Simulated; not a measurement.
# Ag4Cs2Pd3, a composed functional: a self-consistent calculation at fixed positions

Program: an electronic-structure code (development build), plane waves with its own PAW datasets. The cell is a known structure type with other elements put in, at an estimated volume. It was generated, and needn't be a real material.

## Input

Lengths are in Å, energies in eV and positions fractional. Keys for the starting density, mixing and convergence are left out.

```yaml
crystal:
  lattice:
    - [3.07987102, 0.0, 5.21193337]
    - [3.08109911, -6.88398577, 0.0]
    - [3.0823262, 0.0, -5.21193337]
  atoms:
    - { symbol: Ag, position: [0.557, 0.214, 0.22] }
    - { symbol: Ag, position: [0.229, 0.214, 0.566] }
    - { symbol: Ag, position: [0.443, 0.786, 0.78] }
    - { symbol: Ag, position: [0.771, 0.786, 0.434] }
    - { symbol: Cs, position: [0.163, 0.674, 0.163] }
    - { symbol: Cs, position: [0.837, 0.326, 0.837] }
    - { symbol: Pd, position: [0.5, 0.0, 0.5] }
    - { symbol: Pd, position: [0.0, 0.0, 0.5] }
    - { symbol: Pd, position: [0.5, 0.0, 0.0] }
kpoints:
  mp_grid: { grid: [4, 3, 4], shift: [0.0, 0.5, 0.0] }
magnetization:
  spin_polarized: false
scf:
  occupations: { method: fermi_dirac }
  lower_state_search: "off"
hamiltonian:
  pseudopotentials: { kind: paw }
  xc: { exchange: r2scan, correlation: pbe }
basis:
  ecutwfc: 500
```

## Result

- Free energy: -62731.1762 eV per cell, -6970.1307 eV per atom (its zero depends on the PAW datasets)
- Energy extrapolated to zero smearing: -62731.1280 eV per cell
- Valence electrons: 148
- k-points at the start of the run: 26
- Spin: not polarised

Electrons near each atom are the smooth valence density's integral over a sphere (radii in Å: Ag 1.40, Cs 1.40, Pd 1.40). The spheres may overlap, only waves up to 11 Å⁻¹ are summed, and the values aren't ionic charges.

| Atom | Electrons |
|---|---|
| Ag 1 | 18.65 |
| Ag 2 | 18.65 |
| Ag 3 | 18.65 |
| Ag 4 | 18.65 |
| Cs 5 | 6.70 |
| Cs 6 | 6.70 |
| Pd 7 | 18.01 |
| Pd 8 | 17.93 |
| Pd 9 | 18.06 |

Long-wave Fourier components of the smooth valence density, as its integral over the cell times exp(-iG·r), in electrons:

| h k l | d, Å | Re | Im |
|---|---|---|---|
| 0 1 0 | 6.884 | 58.8 | 0.00 |
| 1 0 -1 | 5.212 | -37.8 | 0.00 |
| 0 0 1 | 4.950 | -32.9 | 0.00 |
| 0 1 1 | 4.950 | -32.9 | 0.00 |
| 1 1 0 | 4.949 | -35.3 | 0.00 |
| 1 0 0 | 4.949 | -35.3 | 0.00 |
| 1 1 -1 | 4.155 | -25.7 | 0.00 |
| 1 -1 -1 | 4.155 | -25.7 | 0.00 |
| 0 2 1 | 3.471 | -9.46 | 0.00 |
| 0 1 -1 | 3.471 | -9.46 | 0.00 |
| 1 2 0 | 3.470 | -8.27 | 0.00 |
| 1 -1 0 | 3.470 | -8.27 | 0.00 |
| 0 2 0 | 3.442 | -15.5 | 0.00 |
| 1 1 1 | 3.081 | 45.7 | 0.00 |

This state isn't known to be the ground state.
